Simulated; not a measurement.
# NGeCa3, LDA: a self-consistent calculation at fixed positions

Program: an electronic-structure code (development build), plane waves with its own PAW datasets. The cell is strained, with displaced atoms. It was generated, and needn't be a real material.

## Input

Lengths are in Å, energies in eV and positions fractional. Keys for the starting density, mixing and convergence are left out.

```yaml
crystal:
  lattice:
    - [4.74913, -0.003897, -0.002696]
    - [-0.003897, 4.745475, 0.002827]
    - [-0.002696, 0.002827, 4.766009]
  atoms:
    - { symbol: "N", position: [0.518446, 0.452707, 0.503045] }
    - { symbol: Ge, position: [0.967843, 0.005835, 0.016518] }
    - { symbol: Ca, position: [0.996528, 0.516006, 0.511944] }
    - { symbol: Ca, position: [0.493414, 0.020388, 0.535338] }
    - { symbol: Ca, position: [0.502811, 0.50881, 0.024712] }
kpoints:
  mp_grid: { grid: [4, 4, 4], shift: [0.5, 0.5, 0.0] }
magnetization:
  spin_polarized: false
scf:
  occupations: { method: fermi_dirac }
  lower_state_search: "off"
hamiltonian:
  pseudopotentials: { kind: paw }
  xc: lda
basis:
  ecutwfc: 420
```

## Result

- Free energy: -9911.3933 eV per cell, -1982.2787 eV per atom (its zero depends on the PAW datasets)
- Energy extrapolated to zero smearing: -9911.3291 eV per cell
- Valence electrons: 49
- k-points at the start of the run: 32
- Spin: not polarised

Electrons near each atom are the smooth valence density's integral over a sphere (radii in Å: N 1.02, Ge 1.40, Ca 1.40). The spheres may overlap, only waves up to 11 Å⁻¹ are summed, and the values aren't ionic charges.

| Atom | Electrons |
|---|---|
| N 1 | 4.81 |
| Ge 2 | 12.82 |
| Ca 3 | 8.60 |
| Ca 4 | 8.76 |
| Ca 5 | 8.60 |

Long-wave Fourier components of the smooth valence density, as its integral over the cell times exp(-iG·r), in electrons:

| h k l | d, Å | Re | Im |
|---|---|---|---|
| 0 0 1 | 4.766 | -0.15 | -0.09 |
| 1 0 0 | 4.749 | -0.42 | 2.93 |
| 0 1 0 | 4.745 | 0.02 | -1.58 |
| 1 0 -1 | 3.366 | 7.50 | 2.90 |
| 0 1 1 | 3.365 | 8.24 | 1.97 |
| 1 0 1 | 3.362 | 8.02 | 0.77 |
| 0 1 -1 | 3.361 | 7.91 | 0.56 |
| 1 -1 0 | 3.360 | 7.59 | -0.69 |
| 1 1 0 | 3.354 | 7.87 | 2.97 |
| 1 -1 -1 | 2.748 | 20.7 | 8.34 |
| 1 -1 1 | 2.744 | 21.7 | 1.94 |
| 1 1 1 | 2.743 | 21.1 | -3.51 |
| 1 1 -1 | 2.743 | 21.2 | 2.90 |
| 0 0 2 | 2.383 | 23.7 | -5.79 |

This state isn't known to be the ground state.
